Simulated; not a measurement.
# Cu2Tb3, r2SCAN: a self-consistent calculation at fixed positions

Program: an electronic-structure code (development build), plane waves with its own PAW datasets. The system is an isolated atom, molecule or cluster in a periodic box.

## Input

Lengths are in Å, energies in eV and positions fractional. Keys for the starting density, mixing and convergence are left out.

```yaml
crystal:
  lattice:
    - [13.558309, 0.0, 0.0]
    - [0.0, 10.517141, 0.0]
    - [0.0, 0.0, 14.381227]
  atoms:
    - { symbol: Cu, position: [0.49909756, 0.467942625, 0.457135617] }
    - { symbol: Tb, position: [0.700615923, 0.527312484, 0.533425261] }
    - { symbol: Tb, position: [0.299384077, 0.399394444, 0.540939311] }
    - { symbol: Tb, position: [0.599434057, 0.385954865, 0.282252812] }
    - { symbol: Cu, position: [0.608717923, 0.614045135, 0.717747188] }
kpoints:
  mp_grid: { grid: [1, 1, 1], shift: [0.0, 0.0, 0.0] }
magnetization:
  spin_polarized: false
scf:
  occupations: { method: fermi_dirac }
hamiltonian:
  pseudopotentials: { kind: paw }
  xc: r2scan
basis:
  ecutwfc: 500
```

## Result

- Free energy: -43105.6501 eV per cell, -8621.1300 eV per atom (its zero depends on the PAW datasets)
- Energy extrapolated to zero smearing: -43105.2346 eV per cell
- Valence electrons: 95
- k-points at the start of the run: 1
- Spin: not polarised

Electrons near each atom are the smooth valence density's integral over a sphere (radii in Å: Cu 1.40, Tb 1.40). The spheres may overlap, only waves up to 11 Å⁻¹ are summed, and the values aren't ionic charges.

| Atom | Electrons |
|---|---|
| Cu 1 | 18.26 |
| Tb 2 | 16.70 |
| Tb 3 | 16.68 |
| Tb 4 | 16.67 |
| Cu 5 | 18.09 |

Long-wave Fourier components of the smooth valence density, as its integral over the cell times exp(-iG·r), in electrons:

| h k l | d, Å | Re | Im |
|---|---|---|---|
| 0 0 1 | 14.381 | -61.3 | 3.94 |
| 1 0 0 | 13.558 | -59.4 | 22.4 |
| 0 1 0 | 10.517 | -77.9 | -10.7 |
| 1 0 1 | 9.865 | 33.7 | -2.14 |
| 1 0 -1 | 9.865 | 35.0 | -6.83 |
| 0 1 1 | 8.489 | 31.0 | 7.44 |
| 0 1 -1 | 8.489 | 75.2 | 13.5 |
| 1 1 0 | 8.310 | 35.4 | -13.5 |
| 1 -1 0 | 8.310 | 62.4 | -25.0 |
| 1 1 1 | 7.195 | 0.98 | -18.4 |
| 1 1 -1 | 7.195 | -37.8 | 19.6 |
| 1 -1 1 | 7.195 | -59.5 | 26.0 |
| 1 -1 -1 | 7.195 | -25.4 | -2.81 |
| 0 0 2 | 7.191 | 13.3 | -6.13 |

This state isn't known to be the ground state.
